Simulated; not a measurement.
# TbAs, PBE: a self-consistent calculation at fixed positions

Program: an electronic-structure code (development build), plane waves with its own PAW datasets. The cell matches entry 1008992 of the Crystallography Open Database, at 1.008 times its volume per atom.

## Input

Lengths are in Å, energies in eV and positions fractional. Keys for the starting density, mixing and convergence are left out.

```yaml
crystal:
  lattice:
    - [0.0, 2.919791, 2.919791]
    - [2.919791, 0.0, 2.919791]
    - [2.919791, 2.919791, 0.0]
  atoms:
    - { symbol: Tb, position: [0.5, 0.5, 0.5] }
    - { symbol: As, position: [0.0, 0.0, 0.0] }
kpoints:
  mp_grid: { grid: [5, 5, 5], shift: [0.0, 0.0, 0.0] }
magnetization:
  spin_polarized: false
scf:
  occupations: { method: fermi_dirac }
  lower_state_search: "off"
hamiltonian:
  pseudopotentials: { kind: paw }
  xc: pbe
basis:
  ecutwfc: 420
```

## Result

- Free energy: -14797.5670 eV per cell, -7398.7835 eV per atom (its zero depends on the PAW datasets)
- Energy extrapolated to zero smearing: -14797.1610 eV per cell
- Valence electrons: 34
- k-points at the start of the run: 10
- Spin: not polarised

Electrons near each atom are the smooth valence density's integral over a sphere (radii in Å: Tb 1.40, As 1.40). The spheres may overlap, only waves up to 11 Å⁻¹ are summed, and the values aren't ionic charges.

| Atom | Electrons |
|---|---|
| Tb 1 | 16.87 |
| As 2 | 14.21 |

Long-wave Fourier components of the smooth valence density, as its integral over the cell times exp(-iG·r), in electrons:

| h k l | d, Å | Re | Im |
|---|---|---|---|
| 0 0 1 | 3.372 | -1.73 | 0.00 |
| 0 1 0 | 3.372 | -1.73 | 0.00 |
| 1 0 0 | 3.372 | -1.73 | 0.00 |
| 1 1 1 | 3.372 | -1.73 | 0.00 |
| 0 1 1 | 2.920 | 21.3 | 0.00 |
| 1 0 1 | 2.920 | 21.3 | 0.00 |
| 1 1 0 | 2.920 | 21.3 | 0.00 |
| 1 2 1 | 2.065 | 15.4 | 0.00 |
| 2 1 1 | 2.065 | 15.4 | 0.00 |
| 0 1 -1 | 2.065 | 15.4 | 0.00 |
| 1 0 -1 | 2.065 | 15.4 | 0.00 |
| 1 1 2 | 2.065 | 15.4 | 0.00 |
| 1 -1 0 | 2.065 | 15.4 | 0.00 |
| 0 1 2 | 1.761 | -0.23 | 0.00 |

This state isn't known to be the ground state.
